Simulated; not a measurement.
# InBe3Mg, LDA: a self-consistent calculation at fixed positions

Program: an electronic-structure code (development build), plane waves with its own PAW datasets. The cell is a known structure type with other elements put in, then strained and with its atoms displaced. It was generated, and needn't be a real material.

## Input

Lengths are in Å, energies in eV and positions fractional. Keys for the starting density, mixing and convergence are left out.

```yaml
crystal:
  lattice:
    - [3.959417, 4.9e-05, 0.04785]
    - [4.9e-05, 4.056471, -0.033699]
    - [0.04785, -0.033699, 3.982145]
  atoms:
    - { symbol: In, position: [0.990663, 0.025207, 0.036856] }
    - { symbol: Be, position: [0.470636, 0.465608, 0.000364] }
    - { symbol: Be, position: [0.998772, 0.499619, 0.496068] }
    - { symbol: Be, position: [0.513045, 0.041283, 0.550846] }
    - { symbol: Mg, position: [0.498554, 0.525127, 0.49611] }
kpoints:
  mp_grid: { grid: [5, 5, 5], shift: [0.5, 0.0, 0.5] }
magnetization:
  spin_polarized: false
scf:
  occupations: { method: fermi_dirac, width: 0.019 }
  lower_state_search: "off"
hamiltonian:
  pseudopotentials: { kind: paw }
  xc: lda
basis:
  ecutwfc: 420
```

## Result

- Free energy: -7615.5664 eV per cell, -1523.1133 eV per atom (its zero depends on the PAW datasets)
- Energy extrapolated to zero smearing: -7615.5655 eV per cell
- Valence electrons: 29
- k-points at the start of the run: 63
- Spin: not polarised

Electrons near each atom are the smooth valence density's integral over a sphere (radii in Å: In 1.40, Be 1.31, Mg 1.40). The spheres may overlap, only waves up to 11 Å⁻¹ are summed, and the values aren't ionic charges.

| Atom | Electrons |
|---|---|
| In 1 | 11.53 |
| Be 2 | 1.99 |
| Be 3 | 1.98 |
| Be 4 | 1.95 |
| Mg 5 | 10.21 |

Long-wave Fourier components of the smooth valence density, as its integral over the cell times exp(-iG·r), in electrons:

| h k l | d, Å | Re | Im |
|---|---|---|---|
| 0 1 0 | 4.056 | 0.23 | -0.72 |
| 0 0 1 | 3.981 | 0.06 | -2.03 |
| 1 0 0 | 3.959 | 0.24 | 0.37 |
| 0 1 -1 | 2.865 | 13.6 | -0.88 |
| 1 0 1 | 2.841 | 13.5 | -1.36 |
| 1 1 0 | 2.833 | 13.5 | -1.34 |
| 1 -1 0 | 2.833 | 13.4 | 2.58 |
| 0 1 1 | 2.818 | 13.1 | -3.44 |
| 1 0 -1 | 2.774 | 13.2 | 1.96 |
| 1 -1 1 | 2.340 | 0.24 | -1.29 |
| 1 1 1 | 2.314 | -0.32 | -1.13 |
| 1 1 -1 | 2.302 | 0.01 | 1.86 |
| 1 -1 -1 | 2.277 | -0.65 | 1.62 |
| 0 2 0 | 2.028 | 10.0 | -3.21 |

This state isn't known to be the ground state.
